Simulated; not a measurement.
# F6Ru2, PBE: a self-consistent calculation at fixed positions

Program: an electronic-structure code (development build), plane waves with its own PAW datasets. The cell is a known structure type with other elements put in, at an estimated volume. It was generated, and needn't be a real material.

## Input

Lengths are in Å, energies in eV and positions fractional. Keys for the starting density, mixing and convergence are left out.

```yaml
crystal:
  lattice:
    - [2.22716138, -1.62258627, -4.06635572]
    - [0.0, 2.75554548, -4.06635572]
    - [3.1896644, 1.62258627, 4.06635572]
  atoms:
    - { symbol: F, position: [0.917, 0.583, 0.75] }
    - { symbol: F, position: [0.25, 0.917, 0.75] }
    - { symbol: F, position: [0.583, 0.25, 0.75] }
    - { symbol: F, position: [0.083, 0.417, 0.25] }
    - { symbol: F, position: [0.75, 0.083, 0.25] }
    - { symbol: F, position: [0.417, 0.75, 0.25] }
    - { symbol: Ru, position: [0.0, 0.0, 0.0], spin: 2, spin_axis: [1.0, 0.0, 0.0] }
    - { symbol: Ru, position: [0.5, 0.5, 0.5], spin: 2, spin_axis: [-0.5, 0.86602, 0.0] }
kpoints:
  mp_grid: { grid: [5, 5, 4], shift: [0.5, 0.5, 0.5] }
magnetization:
  noncollinear: true
  spin_orbit: false
scf:
  occupations: { method: cold, width: 0.0758 }
hamiltonian:
  pseudopotentials: { kind: paw }
  xc: pbe
basis:
  ecutwfc: 420
```

## Result

- Free energy: -16603.4069 eV per cell, -2075.4259 eV per atom (its zero depends on the PAW datasets)
- Energy extrapolated to zero smearing: -16603.4092 eV per cell
- Valence electrons: 74
- k-points at the start of the run: 30
- Spin: spinor wavefunctions
- Total spin moment of the cell: about (1.0, 1.7, 0.0) μB

Electrons near each atom are the smooth valence density's integral over a sphere (radii in Å: F 0.96, Ru 1.40). The spheres may overlap, only waves up to 11 Å⁻¹ are summed, and the values aren't ionic charges. The spin moments are the program's own, under a smooth weight round each atom that overlaps its neighbours', so an atom can show some of a neighbour's spin and they needn't add up to the total.

| Atom | Electrons | Spin moment (x, y, z), μB |
|---|---|---|
| F 1 | 6.71 | 0.07, 0.11, 0.00 |
| F 2 | 6.71 | 0.07, 0.11, 0.00 |
| F 3 | 6.71 | 0.07, 0.11, 0.00 |
| F 4 | 6.71 | 0.07, 0.11, 0.00 |
| F 5 | 6.71 | 0.07, 0.11, 0.00 |
| F 6 | 6.71 | 0.07, 0.11, 0.00 |
| Ru 7 | 15.34 | 0.35, 0.61, 0.00 |
| Ru 8 | 15.34 | 0.35, 0.61, 0.00 |

Long-wave Fourier components of the smooth valence density, as its integral over the cell times exp(-iG·r), in electrons:

| h k l | d, Å | Re | Im |
|---|---|---|---|
| 0 1 -1 | 3.624 | 21.7 | 0.00 |
| 1 0 -1 | 3.624 | 21.7 | 0.00 |
| 1 1 0 | 3.624 | 21.7 | 0.00 |
| 1 1 -2 | 2.685 | 17.2 | 0.00 |
| 0 1 1 | 2.685 | 17.2 | 0.00 |
| 1 0 1 | 2.685 | 17.2 | 0.00 |
| 1 2 -1 | 2.456 | 1.25 | 0.00 |
| 1 -1 0 | 2.456 | 1.25 | 0.00 |
| 2 1 -1 | 2.456 | 1.25 | 0.00 |
| 0 0 2 | 2.308 | -12.7 | 0.00 |
| 1 2 -2 | 2.168 | -22.3 | 0.00 |
| 1 -1 1 | 2.168 | 22.3 | 0.00 |
| 1 2 0 | 2.168 | 22.3 | 0.00 |
| 2 1 0 | 2.168 | -22.3 | 0.00 |

This state isn't known to be the ground state.
